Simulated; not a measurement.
# Ca2Mg2C4O12, r2SCAN: a self-consistent calculation at fixed positions

Program: an electronic-structure code (development build), plane waves with its own PAW datasets. The cell is strained, with displaced atoms. It was generated, and needn't be a real material.

## Input

Lengths are in Å, energies in eV and positions fractional. Keys for the starting density, mixing and convergence are left out.

```yaml
crystal:
  lattice:
    - [7.323683, 4.273585, 0.049754]
    - [-2.358921, 4.131025, -0.001358]
    - [-0.012766, -2.763129, 5.357129]
  atoms:
    - { symbol: Ca, position: [0.991801, 0.014305, 0.000143] }
    - { symbol: Ca, position: [0.486758, 0.487852, 0.003266] }
    - { symbol: Mg, position: [0.253534, 0.745379, 0.519714] }
    - { symbol: Mg, position: [0.753814, 0.268352, 0.50269] }
    - { symbol: C, position: [0.128076, 0.374968, 0.742632] }
    - { symbol: C, position: [0.618026, 0.857005, 0.706555] }
    - { symbol: C, position: [0.382606, 0.126154, 0.264172] }
    - { symbol: C, position: [0.871793, 0.663962, 0.269872] }
    - { symbol: O, position: [0.250467, 0.153395, 0.714893] }
    - { symbol: O, position: [0.761859, 0.686343, 0.731859] }
    - { symbol: O, position: [0.141453, 0.638781, 0.73297] }
    - { symbol: O, position: [0.635965, 0.147898, 0.732463] }
    - { symbol: O, position: [0.482072, 0.762541, 0.704723] }
    - { symbol: O, position: [0.991329, 0.261142, 0.750502] }
    - { symbol: O, position: [0.249472, 0.267651, 0.236004] }
    - { symbol: O, position: [0.753726, 0.753175, 0.257572] }
    - { symbol: O, position: [0.372342, 0.867916, 0.274685] }
    - { symbol: O, position: [0.869815, 0.380276, 0.272218] }
    - { symbol: O, position: [0.018234, 0.732297, 0.286779] }
    - { symbol: O, position: [0.51021, 0.221171, 0.25247] }
kpoints:
  mp_grid: { grid: [3, 4, 4], shift: [0.5, 0.5, 0.5] }
magnetization:
  spin_polarized: false
scf:
  occupations: { method: fermi_dirac }
  lower_state_search: "off"
hamiltonian:
  pseudopotentials: { kind: paw }
  xc: r2scan
basis:
  ecutwfc: 500
```

## Result

- Free energy: -15336.1673 eV per cell, -766.8084 eV per atom (its zero depends on the PAW datasets)
- Energy extrapolated to zero smearing: -15336.1673 eV per cell
- Valence electrons: 128
- k-points at the start of the run: 24
- Spin: not polarised

Electrons near each atom are the smooth valence density's integral over a sphere (radii in Å: Ca 1.40, Mg 1.40, C 1.06, O 0.95). The spheres may overlap, only waves up to 11 Å⁻¹ are summed, and the values aren't ionic charges.

| Atom | Electrons |
|---|---|
| Ca 1 | 8.54 |
| Ca 2 | 8.48 |
| Mg 3 | 9.88 |
| Mg 4 | 9.43 |
| C 5 | 5.33 |
| C 6 | 5.40 |
| C 7 | 6.30 |
| C 8 | 6.87 |
| O 9 | 5.85 |
| O 10 | 5.82 |
| O 11 | 6.00 |
| O 12 | 5.93 |
| O 13 | 6.08 |
| O 14 | 5.98 |
| O 15 | 5.96 |
| O 16 | 6.35 |
| O 17 | 6.07 |
| O 18 | 5.99 |
| O 19 | 6.06 |
| O 20 | 6.15 |

Long-wave Fourier components of the smooth valence density, as the integral over the cell of the density times exp(-iG·r), in electrons:

| h k l | d, Å | Re | Im |
|---|---|---|---|
| 1 0 0 | 8.223 | 0.18 | -1.02 |
| 0 0 1 | 5.364 | -10.3 | 0.63 |
| 1 0 -1 | 5.098 | -0.46 | -1.33 |
| 0 1 -1 | 4.350 | 0.96 | -5.29 |
| 0 1 0 | 4.348 | -0.50 | -0.01 |
| 2 0 0 | 4.111 | -4.46 | 3.75 |
| 1 0 1 | 4.062 | 2.05 | 0.15 |
| 1 1 -1 | 4.027 | -5.97 | -1.22 |
| 1 -1 0 | 3.996 | -6.87 | -4.51 |
| 2 0 -1 | 3.732 | 2.01 | 3.17 |
| 1 1 0 | 3.707 | 1.69 | -3.97 |
| 1 -1 1 | 3.685 | 7.15 | -0.27 |
| 2 1 -1 | 3.162 | -1.73 | -0.79 |
| 2 -1 0 | 3.132 | 3.10 | 1.44 |

This state isn't known to be the ground state.
